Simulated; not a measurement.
# RbMn, a composed functional: a self-consistent calculation at fixed positions

Program: an electronic-structure code (development build), plane waves with its own PAW datasets. The cell is a known structure type with other elements put in, at an estimated volume. It was generated, and needn't be a real material.

## Input

Lengths are in Å, energies in eV and positions fractional. Keys for the starting density, mixing and convergence are left out.

```yaml
crystal:
  lattice:
    - [0.0, 2.906908, 2.906908]
    - [2.906908, 0.0, 2.906908]
    - [2.906908, 2.906908, 0.0]
  atoms:
    - { symbol: Rb, position: [0.5, 0.5, 0.5] }
    - { symbol: Mn, position: [0.0, 0.0, 0.0] }
kpoints:
  mp_grid: { grid: [5, 5, 5], shift: [0.0, 0.0, 0.0] }
magnetization:
  spin_polarized: false
scf:
  occupations: { method: tetrahedron }
  lower_state_search: "off"
hamiltonian:
  pseudopotentials: { kind: paw }
  xc: { exchange: r2scan, correlation: pbesol }
basis:
  ecutwfc: 500
```

## Result

- Free energy: -7184.5375 eV per cell, -3592.2688 eV per atom (its zero depends on the PAW datasets)
- Valence electrons: 24
- k-points at the start of the run: 10
- Spin: not polarised

Electrons near each atom are the smooth valence density's integral over a sphere (radii in Å: Rb 1.40, Mn 1.40). The spheres may overlap, only waves up to 11 Å⁻¹ are summed, and the values aren't ionic charges.

| Atom | Electrons |
|---|---|
| Rb 1 | 7.67 |
| Mn 2 | 14.10 |

Long-wave Fourier components of the smooth valence density, as its integral over the cell times exp(-iG·r), in electrons:

| h k l | d, Å | Re | Im |
|---|---|---|---|
| 0 0 1 | 3.357 | 6.39 | 0.00 |
| 0 1 0 | 3.357 | 6.39 | 0.00 |
| 1 0 0 | 3.357 | 6.39 | 0.00 |
| 1 1 1 | 3.357 | 6.39 | 0.00 |
| 0 1 1 | 2.907 | 14.2 | 0.00 |
| 1 0 1 | 2.907 | 14.2 | 0.00 |
| 1 1 0 | 2.907 | 14.2 | 0.00 |
| 0 1 -1 | 2.055 | 9.83 | 0.00 |
| 1 0 -1 | 2.055 | 9.83 | 0.00 |
| 1 1 2 | 2.055 | 9.83 | 0.00 |
| 1 2 1 | 2.055 | 9.83 | 0.00 |
| 1 -1 0 | 2.055 | 9.83 | 0.00 |
| 2 1 1 | 2.055 | 9.83 | 0.00 |
| 0 1 2 | 1.753 | 5.49 | 0.00 |

A later search on this cell and these settings reached a state 375 meV per atom lower, so the state above isn't the ground state.
